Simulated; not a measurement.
# SbC, LDA: a self-consistent calculation at fixed positions

Program: an electronic-structure code (development build), plane waves with its own PAW datasets. The cell is a known structure type with other elements put in, then strained and with its atoms displaced. It was generated, and needn't be a real material.

## Input

Lengths are in Å, energies in eV and positions fractional. Keys for the starting density, mixing and convergence are left out.

```yaml
crystal:
  lattice:
    - [-0.053229, 2.593422, 2.569607]
    - [2.629077, -0.058399, 2.574777]
    - [2.632942, 2.602458, -0.062264]
  atoms:
    - { symbol: Sb, position: [0.011438, 0.001405, 0.988318] }
    - { symbol: C, position: [0.511783, 0.506159, 0.512141] }
kpoints:
  mp_grid: { grid: [6, 6, 6], shift: [0.5, 0.0, 0.5] }
magnetization:
  spin_polarized: false
scf:
  occupations: { method: fermi_dirac }
  lower_state_search: "off"
hamiltonian:
  pseudopotentials: { kind: paw }
  xc: lda
basis:
  ecutwfc: 420
```

## Result

- Free energy: -6575.1953 eV per cell, -3287.5977 eV per atom (its zero depends on the PAW datasets)
- Energy extrapolated to zero smearing: -6575.1870 eV per cell
- Valence electrons: 19
- k-points at the start of the run: 108
- Spin: not polarised

Electrons near each atom are the smooth valence density's integral over a sphere (radii in Å: Sb 1.40, C 1.06). The spheres may overlap, only waves up to 11 Å⁻¹ are summed, and the values aren't ionic charges.

| Atom | Electrons |
|---|---|
| Sb 1 | 12.87 |
| C 2 | 3.31 |

Long-wave Fourier components of the smooth valence density, as its integral over the cell times exp(-iG·r), in electrons:

| h k l | d, Å | Re | Im |
|---|---|---|---|
| 0 0 1 | 3.065 | 6.58 | 0.83 |
| 0 1 0 | 3.058 | 6.58 | 0.01 |
| 1 0 0 | 3.050 | 6.56 | -0.47 |
| 1 1 1 | 2.969 | 6.51 | 0.36 |
| 0 1 1 | 2.657 | 9.83 | 0.28 |
| 1 0 1 | 2.626 | 9.75 | -0.28 |
| 1 1 0 | 2.602 | 9.62 | -0.84 |
| 1 -1 0 | 1.886 | 6.35 | -0.38 |
| 1 0 -1 | 1.880 | 6.25 | -0.79 |
| 0 1 -1 | 1.873 | 6.27 | -0.41 |
| 1 1 2 | 1.850 | 6.13 | 0.13 |
| 1 2 1 | 1.839 | 6.07 | -0.26 |
| 2 1 1 | 1.825 | 5.98 | -0.62 |
| 1 -1 -1 | 1.612 | 3.86 | -0.59 |

This state isn't known to be the ground state.
